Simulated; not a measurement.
# Sb4V2O10, PBE: a self-consistent calculation at fixed positions

Program: an electronic-structure code (development build), plane waves with its own PAW datasets. The cell is strained, with displaced atoms. It was generated, and needn't be a real material.

## Input

Lengths are in Å, energies in eV and positions fractional. Keys for the starting density, mixing and convergence are left out.

```yaml
crystal:
  lattice:
    - [8.91369948, 2.30550981, 0.04291274]
    - [8.92216291, -2.33727858, -0.01309845]
    - [0.48041851, -0.06489369, -5.32295051]
  atoms:
    - { symbol: Sb, position: [0.89231906, 0.43195535, 0.85599954] }
    - { symbol: Sb, position: [0.53497317, 0.13705866, 0.6309142] }
    - { symbol: Sb, position: [0.11493289, 0.562268, 0.14683852] }
    - { symbol: Sb, position: [0.43845767, 0.88895874, 0.34895186] }
    - { symbol: V, position: [0.37813841, 0.62871637, 0.7475405] }
    - { symbol: V, position: [0.63734749, 0.3647747, 0.24700758] }
    - { symbol: O, position: [0.02527138, 0.9743616, 0.74039699] }
    - { symbol: O, position: [0.96116019, 0.03748678, 0.2492884] }
    - { symbol: O, position: [0.57825479, 0.56786783, 0.9720794] }
    - { symbol: O, position: [0.44969892, 0.41866432, 0.51466812] }
    - { symbol: O, position: [0.43275578, 0.43182001, 0.03661933] }
    - { symbol: O, position: [0.59776222, 0.54800003, 0.48580697] }
    - { symbol: O, position: [0.5988551, 0.80894652, 0.6636643] }
    - { symbol: O, position: [0.20572136, 0.38728062, 0.84753541] }
    - { symbol: O, position: [0.39350296, 0.18822238, 0.36510139] }
    - { symbol: O, position: [0.781694, 0.6338223, 0.14782175] }
kpoints:
  mp_grid: { grid: [4, 4, 4], shift: [0.0, 0.0, 0.0] }
magnetization:
  spin_polarized: false
scf:
  occupations: { method: tetrahedron }
  lower_state_search: "off"
hamiltonian:
  pseudopotentials: { kind: paw }
  xc: pbe
basis:
  ecutwfc: 420
```

## Result

- Free energy: -37436.2140 eV per cell, -2339.7634 eV per atom (its zero depends on the PAW datasets)
- Valence electrons: 146
- k-points at the start of the run: 36
- Spin: not polarised

Electrons near each atom are the smooth valence density's integral over a sphere (radii in Å: Sb 1.40, V 1.40, O 0.95). The spheres may overlap, only waves up to 11 Å⁻¹ are summed, and the values aren't ionic charges.

| Atom | Electrons |
|---|---|
| Sb 1 | 13.48 |
| Sb 2 | 14.08 |
| Sb 3 | 13.37 |
| Sb 4 | 13.50 |
| V 5 | 13.96 |
| V 6 | 14.75 |
| O 7 | 5.69 |
| O 8 | 5.86 |
| O 9 | 5.84 |
| O 10 | 5.83 |
| O 11 | 5.82 |
| O 12 | 5.77 |
| O 13 | 5.80 |
| O 14 | 5.84 |
| O 15 | 5.93 |
| O 16 | 5.82 |

Long-wave Fourier components of the smooth valence density, as its integral over the cell times exp(-iG·r), in electrons:

| h k l | d, Å | Re | Im |
|---|---|---|---|
| 1 1 0 | 8.883 | 5.78 | -1.24 |
| 0 0 1 | 5.323 | -0.98 | -0.60 |
| 1 1 1 | 4.754 | 1.83 | -1.38 |
| 0 1 0 | 4.493 | -30.8 | -2.80 |
| 1 0 0 | 4.489 | -32.5 | 0.65 |
| 2 2 0 | 4.442 | 10.3 | -0.54 |
| 1 1 -1 | 4.398 | -1.57 | -1.04 |
| 1 2 0 | 3.656 | 9.72 | -1.57 |
| 2 1 0 | 3.651 | 13.2 | 2.78 |
| 2 2 1 | 3.568 | 1.11 | 1.43 |
| 0 1 1 | 3.513 | -26.8 | 1.41 |
| 1 0 -1 | 3.433 | 23.1 | 0.65 |
| 1 0 1 | 3.430 | 29.2 | 0.43 |
| 0 1 -1 | 3.358 | -24.3 | 4.01 |

This state isn't known to be the ground state.
